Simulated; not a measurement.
# BaLa2NiO5, a composed functional: a self-consistent calculation at fixed positions

Program: an electronic-structure code (development build), plane waves with its own PAW datasets. The cell is a known structure type with other elements put in, at an estimated volume. It was generated, and needn't be a real material.

## Input

Lengths are in Å, energies in eV and positions fractional. Keys for the starting density, mixing and convergence are left out.

```yaml
crystal:
  lattice:
    - [0.0, 6.059354, 0.0]
    - [3.911205, 0.0, 0.0]
    - [1.955602, 3.029677, -5.949546]
  atoms:
    - { symbol: Ba, position: [0.0, 0.0, 0.0] }
    - { symbol: La, position: [0.7023, 0.2023, 0.5954] }
    - { symbol: La, position: [0.2977, 0.7977, 0.4046] }
    - { symbol: Ni, position: [0.5, 0.5, 0.0] }
    - { symbol: O, position: [0.112, 0.356, 0.288] }
    - { symbol: O, position: [0.6, 0.356, 0.288] }
    - { symbol: O, position: [0.888, 0.644, 0.712] }
    - { symbol: O, position: [0.4, 0.644, 0.712] }
    - { symbol: O, position: [0.5, 0.0, 0.0] }
kpoints:
  mp_grid: { grid: [4, 5, 3], shift: [0.0, 0.5, 0.5] }
magnetization:
  spin_polarized: false
scf:
  occupations: { method: fermi_dirac }
  lower_state_search: "off"
hamiltonian:
  pseudopotentials: { kind: paw }
  xc:
    exchange: { pbe: { weight: 1.0, kappa: 0.579, mu: 0.1492 } }
    correlation: pbe
basis:
  ecutwfc: 420
```

## Result

- Free energy: -26849.3330 eV per cell, -2983.2592 eV per atom (its zero depends on the PAW datasets)
- Energy extrapolated to zero smearing: -26849.2607 eV per cell
- Valence electrons: 80
- k-points at the start of the run: 31
- Spin: not polarised

Electrons near each atom are the smooth valence density's integral over a sphere (radii in Å: Ba 1.40, La 1.40, Ni 1.38, O 0.95). The spheres may overlap, only waves up to 11 Å⁻¹ are summed, and the values aren't ionic charges.

| Atom | Electrons |
|---|---|
| Ba 1 | 7.34 |
| La 2 | 8.33 |
| La 3 | 8.33 |
| Ni 4 | 17.72 |
| O 5 | 5.58 |
| O 6 | 5.58 |
| O 7 | 5.58 |
| O 8 | 5.58 |
| O 9 | 5.69 |

Long-wave Fourier components of the smooth valence density, as its integral over the cell times exp(-iG·r), in electrons:

| h k l | d, Å | Re | Im |
|---|---|---|---|
| 0 0 1 | 5.949 | 10.6 | 0.00 |
| 1 0 0 | 5.400 | -20.1 | 0.00 |
| 1 0 1 | 5.400 | -20.1 | 0.00 |
| 0 1 0 | 3.716 | -14.3 | 0.00 |
| 0 1 1 | 3.716 | -14.3 | 0.00 |
| 1 0 2 | 3.319 | -6.67 | 0.00 |
| 1 0 -1 | 3.319 | -6.67 | 0.00 |
| 1 1 1 | 3.286 | 4.47 | 0.00 |
| 1 -1 0 | 3.286 | 4.47 | 0.00 |
| 2 0 1 | 3.030 | 11.6 | 0.00 |
| 0 0 2 | 2.975 | 8.24 | 0.00 |
| 1 1 0 | 2.877 | 18.2 | 0.00 |
| 1 1 2 | 2.877 | 18.2 | 0.00 |
| 1 -1 1 | 2.877 | 18.2 | 0.00 |

This state isn't known to be the ground state.
